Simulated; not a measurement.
# Ru2Ge2Nd, PBE: a self-consistent calculation at fixed positions

Program: an electronic-structure code (development build), plane waves with its own PAW datasets. The cell is strained, with displaced atoms. It was generated, and needn't be a real material.

## Input

Lengths are in Å, energies in eV and positions fractional. Keys for the starting density, mixing and convergence are left out.

```yaml
crystal:
  lattice:
    - [-0.009984, 4.344726, 0.017727]
    - [4.387383, -0.009984, 0.003747]
    - [2.184343, 2.146759, -5.131603]
  atoms:
    - { symbol: Ru, position: [0.760171, 0.211092, 0.518161] }
    - { symbol: Ru, position: [0.199563, 0.735899, 0.533442] }
    - { symbol: Ge, position: [0.374055, 0.368207, 0.243123] }
    - { symbol: Ge, position: [0.637248, 0.589415, 0.771914] }
    - { symbol: Nd, position: [0.020109, 0.018181, 0.007761] }
kpoints:
  mp_grid: { grid: [5, 5, 4], shift: [0.0, 0.0, 0.5] }
magnetization:
  spin_polarized: false
scf:
  occupations: { method: fermi_dirac }
  lower_state_search: "off"
hamiltonian:
  pseudopotentials: { kind: paw }
  xc: pbe
basis:
  ecutwfc: 420
```

## Result

- Free energy: -27678.9465 eV per cell, -5535.7893 eV per atom (its zero depends on the PAW datasets)
- Energy extrapolated to zero smearing: -27678.6280 eV per cell
- Valence electrons: 74
- k-points at the start of the run: 50
- Spin: not polarised

Electrons near each atom are the smooth valence density's integral over a sphere (radii in Å: Ru 1.40, Ge 1.40, Nd 1.40). The spheres may overlap, only waves up to 11 Å⁻¹ are summed, and the values aren't ionic charges.

| Atom | Electrons |
|---|---|
| Ru 1 | 15.08 |
| Ru 2 | 15.13 |
| Ge 3 | 13.16 |
| Ge 4 | 13.40 |
| Nd 5 | 11.45 |

Long-wave Fourier components of the smooth valence density, as the integral over the cell of the density times exp(-iG·r), in electrons:

| h k l | d, Å | Re | Im |
|---|---|---|---|
| 0 0 1 | 5.142 | -13.8 | 3.72 |
| 0 1 0 | 4.038 | -6.37 | -3.00 |
| 0 1 1 | 4.033 | -10.0 | -2.82 |
| 1 0 0 | 4.014 | -1.80 | -0.02 |
| 1 0 1 | 3.991 | -12.3 | 0.04 |
| 1 -1 0 | 3.094 | 6.86 | -2.61 |
| 1 1 1 | 3.080 | 6.44 | -3.56 |
| 0 1 -1 | 2.704 | 15.3 | 1.30 |
| 1 0 -1 | 2.702 | 13.8 | -1.49 |
| 0 1 2 | 2.699 | 20.1 | -1.22 |
| 1 0 2 | 2.681 | 16.6 | -2.81 |
| 1 -1 -1 | 2.657 | 20.8 | 2.29 |
| 1 1 0 | 2.650 | 22.3 | 3.67 |
| 1 -1 1 | 2.646 | 25.5 | -4.49 |

This state isn't known to be the ground state. Spin polarisation was switched off, and a magnetic state may lie much lower.
